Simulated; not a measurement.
# Cl2Br6, r2SCAN: a self-consistent calculation at fixed positions

Program: an electronic-structure code (development build), plane waves with its own PAW datasets. The cell is a known structure type with other elements put in, at an estimated volume. It was generated, and needn't be a real material.

## Input

Lengths are in Å, energies in eV and positions fractional. Keys for the starting density, mixing and convergence are left out.

```yaml
crystal:
  lattice:
    - [3.977577, 6.889363, 0.0]
    - [-3.977577, 6.889363, 0.0]
    - [0.0, 0.0, 4.403118]
  atoms:
    - { symbol: Cl, position: [0.3333, 0.3334, 0.25] }
    - { symbol: Cl, position: [0.6666, 0.6667, 0.75] }
    - { symbol: Br, position: [0.375, 0.917, 0.25] }
    - { symbol: Br, position: [0.083, 0.292, 0.75] }
    - { symbol: Br, position: [0.708, 0.375, 0.25] }
    - { symbol: Br, position: [0.625, 0.083, 0.75] }
    - { symbol: Br, position: [0.917, 0.708, 0.25] }
    - { symbol: Br, position: [0.292, 0.625, 0.75] }
kpoints:
  mp_grid: { grid: [3, 3, 4], shift: [0.0, 0.0, 0.5] }
magnetization:
  spin_polarized: false
scf:
  occupations: { method: methfessel_paxton, width: 0.1733 }
  lower_state_search: "off"
hamiltonian:
  pseudopotentials: { kind: paw }
  xc: r2scan
basis:
  ecutwfc: 500
```

## Result

- Free energy: -18918.1692 eV per cell, -2364.7711 eV per atom (its zero depends on the PAW datasets)
- Energy extrapolated to zero smearing: -18918.1612 eV per cell
- Valence electrons: 56
- k-points at the start of the run: 10
- Spin: not polarised

Electrons near each atom are the smooth valence density's integral over a sphere (radii in Å: Cl 1.28, Br 1.40). The spheres may overlap, only waves up to 11 Å⁻¹ are summed, and the values aren't ionic charges.

| Atom | Electrons |
|---|---|
| Cl 1 | 5.89 |
| Cl 2 | 5.89 |
| Br 3 | 5.74 |
| Br 4 | 5.74 |
| Br 5 | 5.74 |
| Br 6 | 5.74 |
| Br 7 | 5.74 |
| Br 8 | 5.74 |

Long-wave Fourier components of the smooth valence density, as its integral over the cell times exp(-iG·r), in electrons:

| h k l | d, Å | Re | Im |
|---|---|---|---|
| 0 1 0 | 6.889 | -7.22 | 0.00 |
| 1 0 0 | 6.889 | -7.22 | 0.00 |
| 1 1 0 | 6.889 | -7.22 | 0.00 |
| 1 -1 0 | 3.978 | -0.71 | 0.01 |
| 1 2 0 | 3.978 | -0.71 | 0.00 |
| 2 1 0 | 3.978 | -0.71 | 0.00 |
| 0 1 1 | 3.710 | -1.73 | 0.00 |
| 0 1 -1 | 3.710 | 1.73 | 0.00 |
| 1 0 1 | 3.710 | -1.73 | 0.00 |
| 1 0 -1 | 3.710 | 1.73 | 0.00 |
| 1 1 1 | 3.710 | 1.73 | 0.00 |
| 1 1 -1 | 3.710 | -1.73 | 0.00 |
| 0 2 0 | 3.445 | -6.45 | 0.00 |
| 2 0 0 | 3.445 | -6.45 | 0.00 |

This state isn't known to be the ground state.
